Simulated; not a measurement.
# ScN2H6, a composed functional: a self-consistent calculation at fixed positions

Program: an electronic-structure code (development build), plane waves with its own PAW datasets. The system is an isolated atom, molecule or cluster in a periodic box.

## Input

Lengths are in Å, energies in eV and positions fractional. Keys for the starting density, mixing and convergence are left out.

```yaml
crystal:
  lattice:
    - [12.982584, 0.0, 0.0]
    - [0.0, 12.982584, 0.0]
    - [0.0, 0.0, 12.982584]
  atoms:
    - { symbol: Sc, position: [0.5, 0.5, 0.5] }
    - { symbol: "N", position: [0.644368738, 0.5, 0.600153] }
    - { symbol: H, position: [0.625827703, 0.5, 0.676500702] }
    - { symbol: H, position: [0.688498411, 0.43652114, 0.586162009] }
    - { symbol: H, position: [0.688498411, 0.56347886, 0.586162009] }
    - { symbol: "N", position: [0.355631262, 0.5, 0.600153] }
    - { symbol: H, position: [0.374172297, 0.5, 0.676500702] }
    - { symbol: H, position: [0.311501589, 0.56347886, 0.586162009] }
    - { symbol: H, position: [0.311501589, 0.43652114, 0.586162009] }
kpoints:
  mp_grid: { grid: [1, 1, 1], shift: [0.0, 0.0, 0.0] }
magnetization:
  spin_polarized: false
scf:
  occupations: { method: fermi_dirac }
  lower_state_search: "off"
hamiltonian:
  pseudopotentials: { kind: paw }
  xc: { exchange: rpbe, correlation: lda }
basis:
  ecutwfc: 420
```

## Result

- Free energy: -3046.4072 eV per cell, -338.4897 eV per atom (its zero depends on the PAW datasets)
- Energy extrapolated to zero smearing: -3046.2896 eV per cell
- Valence electrons: 27
- k-points at the start of the run: 1
- Spin: not polarised

Electrons near each atom are the smooth valence density's integral over a sphere (radii in Å: Sc 1.40, N 1.02, H 0.66). The spheres may overlap, only waves up to 11 Å⁻¹ are summed, and the values aren't ionic charges.

| Atom | Electrons |
|---|---|
| Sc 1 | 9.47 |
| N 2 | 5.50 |
| H 3 | 0.96 |
| H 4 | 0.96 |
| H 5 | 0.96 |
| N 6 | 5.50 |
| H 7 | 0.96 |
| H 8 | 0.96 |
| H 9 | 0.96 |

Long-wave Fourier components of the smooth valence density, as its integral over the cell times exp(-iG·r), in electrons:

| h k l | d, Å | Re | Im |
|---|---|---|---|
| 0 0 1 | 12.983 | -22.6 | 9.24 |
| 0 1 0 | 12.983 | -25.7 | 0.00 |
| 1 0 0 | 12.983 | -19.5 | 0.00 |
| 0 1 1 | 9.180 | 21.5 | -8.89 |
| 0 1 -1 | 9.180 | 21.5 | 8.89 |
| 1 0 1 | 9.180 | 16.8 | -5.23 |
| 1 0 -1 | 9.180 | 16.8 | 5.23 |
| 1 1 0 | 9.180 | 18.6 | 0.00 |
| 1 -1 0 | 9.180 | 18.6 | 0.00 |
| 1 1 1 | 7.495 | -16.1 | 5.08 |
| 1 1 -1 | 7.495 | -16.1 | -5.08 |
| 1 -1 1 | 7.495 | -16.1 | 5.08 |
| 1 -1 -1 | 7.495 | -16.1 | -5.08 |
| 0 0 2 | 6.491 | 12.8 | -13.1 |

This state isn't known to be the ground state.
